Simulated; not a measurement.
# SnMnCo2, PBE: a self-consistent calculation at fixed positions

Program: an electronic-structure code (development build), plane waves with its own PAW datasets. The cell is strained, with displaced atoms. It was generated, and needn't be a real material.

## Input

Lengths are in Å, energies in eV and positions fractional. Keys for the starting density, mixing and convergence are left out.

```yaml
crystal:
  lattice:
    - [-0.071146, 2.979584, 2.994737]
    - [2.971865, -0.045659, 2.96925]
    - [2.909927, 2.892159, 0.016279]
  atoms:
    - { symbol: Sn, position: [0.501902, 0.508138, 0.496438] }
    - { symbol: Mn, position: [0.987002, 0.966254, 0.033358] }
    - { symbol: Co, position: [0.211995, 0.313576, 0.189717] }
    - { symbol: Co, position: [0.71, 0.735214, 0.736042] }
kpoints:
  mp_grid: { grid: [5, 5, 5], shift: [0.0, 0.5, 0.0] }
magnetization:
  spin_polarized: false
scf:
  occupations: { method: fermi_dirac }
  lower_state_search: "off"
hamiltonian:
  pseudopotentials: { kind: paw }
  xc: pbe
basis:
  ecutwfc: 420
```

## Result

- Free energy: -20173.5557 eV per cell, -5043.3889 eV per atom (its zero depends on the PAW datasets)
- Energy extrapolated to zero smearing: -20173.3845 eV per cell
- Valence electrons: 63
- k-points at the start of the run: 63
- Spin: not polarised

Electrons near each atom are the smooth valence density's integral over a sphere (radii in Å: Sn 1.40, Mn 1.40, Co 1.39). The spheres may overlap, only waves up to 11 Å⁻¹ are summed, and the values aren't ionic charges.

| Atom | Electrons |
|---|---|
| Sn 1 | 12.77 |
| Mn 2 | 14.74 |
| Co 3 | 17.07 |
| Co 4 | 17.06 |

Long-wave Fourier components of the smooth valence density, as the integral over the cell of the density times exp(-iG·r), in electrons:

| h k l | d, Å | Re | Im |
|---|---|---|---|
| 1 0 0 | 3.500 | 1.93 | 1.00 |
| 0 1 0 | 3.460 | -4.63 | 3.86 |
| 1 1 1 | 3.389 | 4.87 | 2.23 |
| 0 0 1 | 3.365 | 5.72 | -1.61 |
| 0 1 1 | 2.974 | -6.51 | -2.24 |
| 1 1 0 | 2.974 | -6.28 | 0.27 |
| 1 0 1 | 2.956 | -3.75 | -12.8 |
| 1 -1 0 | 2.145 | 31.8 | 6.84 |
| 2 1 1 | 2.111 | 30.0 | 11.7 |
| 1 0 -1 | 2.106 | 32.8 | 2.30 |
| 1 2 1 | 2.100 | 31.4 | 4.97 |
| 0 1 -1 | 2.082 | 29.4 | -4.13 |
| 1 1 2 | 2.051 | 29.4 | 9.28 |
| 1 -1 -1 | 1.819 | 0.49 | 0.16 |

This state isn't known to be the ground state. Spin polarisation was switched off, and a magnetic state may lie much lower.
